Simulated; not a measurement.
# Os2LuSi2, a composed functional: a self-consistent calculation at fixed positions

Program: an electronic-structure code (development build), plane waves with its own PAW datasets. The cell is strained, with displaced atoms. It was generated, and needn't be a real material.

## Input

Lengths are in Å, energies in eV and positions fractional. Keys for the starting density, mixing and convergence are left out.

```yaml
crystal:
  lattice:
    - [0.083677, 4.184733, -0.039204]
    - [4.123184, 0.083677, -0.019631]
    - [2.126241, 2.179756, -5.007756]
  atoms:
    - { symbol: Os, position: [0.69801, 0.231454, 0.50735] }
    - { symbol: Os, position: [0.259549, 0.743621, 0.516553] }
    - { symbol: Lu, position: [0.960632, 0.999376, 0.989382] }
    - { symbol: Si, position: [0.375881, 0.379704, 0.217117] }
    - { symbol: Si, position: [0.643503, 0.562431, 0.750633] }
kpoints:
  mp_grid: { grid: [3, 3, 2], shift: [0, 0, 0] }
magnetization:
  spin_polarized: false
scf:
  occupations: { method: fermi_dirac }
hamiltonian:
  pseudopotentials: { kind: paw }
  xc:
    exchange: hjs_pbesol
    correlation: pbesol
    exx: { coeff: 0.24, omega: 0.175 }
basis:
  ecutwfc: 420
```

## Result

The hybrid ran on the mesh above. Its free energy and density were then corrected to a 5×5×4 mesh, by adding the change that a PBEsol run showed between the two meshes.

- Free energy: -38466.8191 eV per cell, -7693.3638 eV per atom (its zero depends on the PAW datasets)
- Valence electrons: 65
- k-points at the start of the run: 10
- Spin: not polarised

Electrons near each atom are the smooth valence density's integral over a sphere (radii in Å: Os 1.40, Lu 1.40, Si 1.40). The spheres may overlap, only waves up to 11 Å⁻¹ are summed, and the values aren't ionic charges.

| Atom | Electrons |
|---|---|
| Os 1 | 15.06 |
| Os 2 | 15.04 |
| Lu 3 | 22.78 |
| Si 4 | 3.74 |
| Si 5 | 4.20 |

Long-wave Fourier components of the smooth valence density, as its integral over the cell times exp(-iG·r), in electrons:

| h k l | d, Å | Re | Im |
|---|---|---|---|
| 0 0 1 | 4.978 | -4.08 | 3.46 |
| 1 0 1 | 3.881 | 20.5 | 6.21 |
| 1 0 0 | 3.830 | 12.1 | 4.35 |
| 0 1 1 | 3.819 | 15.6 | 0.71 |
| 0 1 0 | 3.796 | 17.2 | -0.42 |
| 1 1 1 | 2.996 | 0.95 | 3.48 |
| 1 -1 0 | 2.878 | 0.83 | 2.57 |
| 1 0 2 | 2.623 | 11.4 | 6.01 |
| 0 1 2 | 2.596 | 17.8 | 2.37 |
| 1 1 2 | 2.589 | 29.1 | 6.76 |
| 1 0 -1 | 2.577 | 18.6 | 3.19 |
| 0 1 -1 | 2.574 | 15.9 | -0.94 |
| 1 1 0 | 2.545 | 29.4 | 6.89 |
| 1 -1 1 | 2.498 | 29.0 | 4.32 |

This state isn't known to be the ground state.
